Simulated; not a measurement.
# PdMg, PBE0 with spin-orbit coupling: a self-consistent calculation at fixed positions

Program: an electronic-structure code (development build), plane waves with its own PAW datasets. The cell is strained, with displaced atoms. It was generated, and needn't be a real material.

## Input

Lengths are in Å, energies in eV and positions fractional. Keys for the starting density, mixing and convergence are left out.

```yaml
crystal:
  lattice:
    - [3.067415, 0.015066, -0.014052]
    - [0.015066, 3.113296, -0.061098]
    - [-0.014052, -0.061098, 3.073663]
  atoms:
    - { symbol: Pd, position: [0.493902, 0.501578, 0.49432] }
    - { symbol: Mg, position: [0.01429, 0.012344, 0.004106] }
kpoints:
  mp_grid: { grid: [4, 4, 4], shift: [0, 0, 0] }
magnetization:
  noncollinear: true
  spin_orbit: true
scf:
  occupations: { method: fermi_dirac, width: 0.0337 }
hamiltonian:
  pseudopotentials: { kind: paw_fr }
  xc: pbe0
basis:
  ecutwfc: 420
```

## Result

The hybrid ran on the mesh above. Its free energy and density were then corrected to a 6×6×6 mesh, by adding the change that a PBE run showed between the two meshes.

- Free energy: -8899.5386 eV per cell, -4449.7693 eV per atom (its zero depends on the PAW datasets)
- Valence electrons: 28
- k-points at the start of the run: 36
- Spin: spinor wavefunctions, with every site's spin moment under 0.01 μB

Electrons near each atom are the smooth valence density's integral over a sphere (radii in Å: Pd 1.40, Mg 1.40). The spheres may overlap, only waves up to 11 Å⁻¹ are summed, and the values aren't ionic charges.

| Atom | Electrons |
|---|---|
| Pd 1 | 17.47 |
| Mg 2 | 9.37 |

Long-wave Fourier components of the smooth valence density, as its integral over the cell times exp(-iG·r), in electrons:

| h k l | d, Å | Re | Im |
|---|---|---|---|
| 0 1 0 | 3.111 | -4.80 | -0.45 |
| 0 0 1 | 3.072 | -4.72 | -0.62 |
| 1 0 0 | 3.067 | -4.74 | -1.11 |
| 0 1 -1 | 2.230 | 14.7 | -0.71 |
| 1 1 0 | 2.195 | 14.4 | -0.77 |
| 1 0 -1 | 2.180 | 14.4 | -0.36 |
| 1 -1 0 | 2.174 | 14.3 | 0.33 |
| 1 0 1 | 2.161 | 14.2 | -0.08 |
| 0 1 1 | 2.144 | 14.1 | -0.41 |
| 1 1 -1 | 1.815 | -0.97 | -0.71 |
| 1 -1 1 | 1.793 | -0.81 | -0.72 |
| 1 1 1 | 1.758 | -0.76 | -1.39 |
| 1 -1 -1 | 1.757 | -0.67 | 0.00 |
| 0 2 0 | 1.556 | 9.28 | -0.82 |

This state isn't known to be the ground state.
